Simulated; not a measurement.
# Li3GdBi2, a composed functional: a self-consistent calculation at fixed positions

Program: an electronic-structure code (development build), plane waves with its own PAW datasets. The cell is a known structure type with other elements put in, then strained and with its atoms displaced. It was generated, and needn't be a real material.

## Input

Lengths are in Å, energies in eV and positions fractional. Keys for the starting density, mixing and convergence are left out.

```yaml
crystal:
  lattice:
    - [2.319882, 4.06794, -0.043563]
    - [-2.314794, 4.065002, 0.074804]
    - [-0.187824, 0.028621, 7.24023]
  atoms:
    - { symbol: Li, position: [0.332611, 0.40451, 0.625116] }
    - { symbol: Li, position: [0.744936, 0.65872, 0.334121] }
    - { symbol: Li, position: [0.936568, 0.066795, 0.503643] }
    - { symbol: Gd, position: [0.07315, 0.90408, 0.969161] }
    - { symbol: Bi, position: [0.340598, 0.264634, 0.228994] }
    - { symbol: Bi, position: [0.652145, 0.633207, 0.747653] }
kpoints:
  mp_grid: { grid: [5, 5, 3], shift: [0.5, 0.0, 0.0] }
magnetization:
  spin_polarized: false
scf:
  occupations: { method: fermi_dirac }
  lower_state_search: "off"
hamiltonian:
  pseudopotentials: { kind: paw }
  xc:
    exchange: { pbe: { weight: 1.0, kappa: 1.13, mu: 0.1787 } }
    correlation: pbesol
basis:
  ecutwfc: 420
```

## Result

- Free energy: -34606.0623 eV per cell, -5767.6771 eV per atom (its zero depends on the PAW datasets)
- Energy extrapolated to zero smearing: -34605.6172 eV per cell
- Valence electrons: 57
- k-points at the start of the run: 38
- Spin: not polarised

Electrons near each atom are the smooth valence density's integral over a sphere (radii in Å: Li 1.40, Gd 1.40, Bi 1.40). The spheres may overlap, only waves up to 11 Å⁻¹ are summed, and the values aren't ionic charges.

| Atom | Electrons |
|---|---|
| Li 1 | 2.88 |
| Li 2 | 2.85 |
| Li 3 | 2.58 |
| Gd 4 | 15.86 |
| Bi 5 | 13.05 |
| Bi 6 | 13.10 |

Long-wave Fourier components of the smooth valence density, as its integral over the cell times exp(-iG·r), in electrons:

| h k l | d, Å | Re | Im |
|---|---|---|---|
| 0 0 1 | 7.233 | 11.4 | 2.83 |
| 1 1 0 | 4.066 | 2.52 | -1.04 |
| 1 0 0 | 4.026 | 0.83 | -4.90 |
| 0 1 0 | 4.021 | 1.73 | 4.43 |
| 0 0 2 | 3.616 | -6.54 | 1.45 |
| 0 1 1 | 3.589 | -5.75 | 2.40 |
| 1 0 -1 | 3.581 | 20.4 | -8.02 |
| 1 1 1 | 3.557 | 21.7 | 10.7 |
| 1 1 -1 | 3.533 | -2.46 | -7.15 |
| 1 0 1 | 3.458 | -2.50 | -5.78 |
| 0 1 -1 | 3.444 | 24.1 | 9.63 |
| 0 1 2 | 2.756 | 8.76 | 9.16 |
| 1 0 -2 | 2.747 | 20.3 | -9.34 |
| 1 1 2 | 2.713 | 21.1 | 8.27 |

This state isn't known to be the ground state.
